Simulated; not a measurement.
# Y3Ag3Mg3, r2SCAN: a self-consistent calculation at fixed positions

Program: an electronic-structure code (development build), plane waves with its own PAW datasets. The cell is strained, with displaced atoms. It was generated, and needn't be a real material.

## Input

Lengths are in Å, energies in eV and positions fractional. Keys for the starting density, mixing and convergence are left out.

```yaml
crystal:
  lattice:
    - [3.88866, 6.611571, 0.015937]
    - [-3.621383, 6.457258, -0.044697]
    - [0.032751, -0.008969, 4.304664]
  atoms:
    - { symbol: "Y", position: [0.56053, 0.44889, 0.510928] }
    - { symbol: "Y", position: [0.367534, 0.030568, 0.492544] }
    - { symbol: "Y", position: [0.017467, 0.552033, 0.4806] }
    - { symbol: Ag, position: [0.32906, 0.312326, 0.986615] }
    - { symbol: Ag, position: [0.654891, 0.700961, 0.008836] }
    - { symbol: Ag, position: [0.020133, 0.988809, 0.551057] }
    - { symbol: Mg, position: [0.247328, 0.697518, 0.013288] }
    - { symbol: Mg, position: [0.726299, 0.011141, 0.972555] }
    - { symbol: Mg, position: [0.974592, 0.252068, 0.037367] }
kpoints:
  mp_grid: { grid: [3, 3, 4], shift: [0.5, 0.5, 0.0] }
magnetization:
  spin_polarized: false
scf:
  occupations: { method: fermi_dirac, width: 0.0293 }
  lower_state_search: "off"
hamiltonian:
  pseudopotentials: { kind: paw }
  xc: r2scan
basis:
  ecutwfc: 500
```

## Result

- Free energy: -40171.8315 eV per cell, -4463.5368 eV per atom (its zero depends on the PAW datasets)
- Energy extrapolated to zero smearing: -40171.8229 eV per cell
- Valence electrons: 120
- k-points at the start of the run: 19
- Spin: not polarised

Electrons near each atom are the smooth valence density's integral over a sphere (radii in Å: Y 1.40, Ag 1.40, Mg 1.40). The spheres may overlap, only waves up to 11 Å⁻¹ are summed, and the values aren't ionic charges.

| Atom | Electrons |
|---|---|
| Y 1 | 8.74 |
| Y 2 | 8.82 |
| Y 3 | 8.78 |
| Ag 4 | 18.31 |
| Ag 5 | 18.16 |
| Ag 6 | 18.16 |
| Mg 7 | 9.05 |
| Mg 8 | 8.96 |
| Mg 9 | 9.00 |

Long-wave Fourier components of the smooth valence density, as its integral over the cell times exp(-iG·r), in electrons:

| h k l | d, Å | Re | Im |
|---|---|---|---|
| 1 0 0 | 6.625 | 1.44 | -6.15 |
| 1 1 0 | 6.530 | -1.62 | -0.11 |
| 0 1 0 | 6.395 | 3.13 | -1.10 |
| 0 0 1 | 4.304 | 18.6 | 3.41 |
| 2 1 0 | 3.835 | 30.0 | -4.81 |
| 1 -1 0 | 3.752 | 27.4 | 6.42 |
| 1 2 0 | 3.700 | 21.7 | 3.21 |
| 1 0 1 | 3.629 | -17.8 | 6.46 |
| 1 1 -1 | 3.602 | -15.0 | 0.17 |
| 0 1 -1 | 3.597 | -13.3 | -5.92 |
| 1 0 -1 | 3.591 | -18.0 | 3.62 |
| 1 1 1 | 3.586 | -23.0 | 9.36 |
| 0 1 1 | 3.545 | -11.7 | 5.72 |
| 2 0 0 | 3.313 | 2.49 | -4.20 |

This state isn't known to be the ground state.
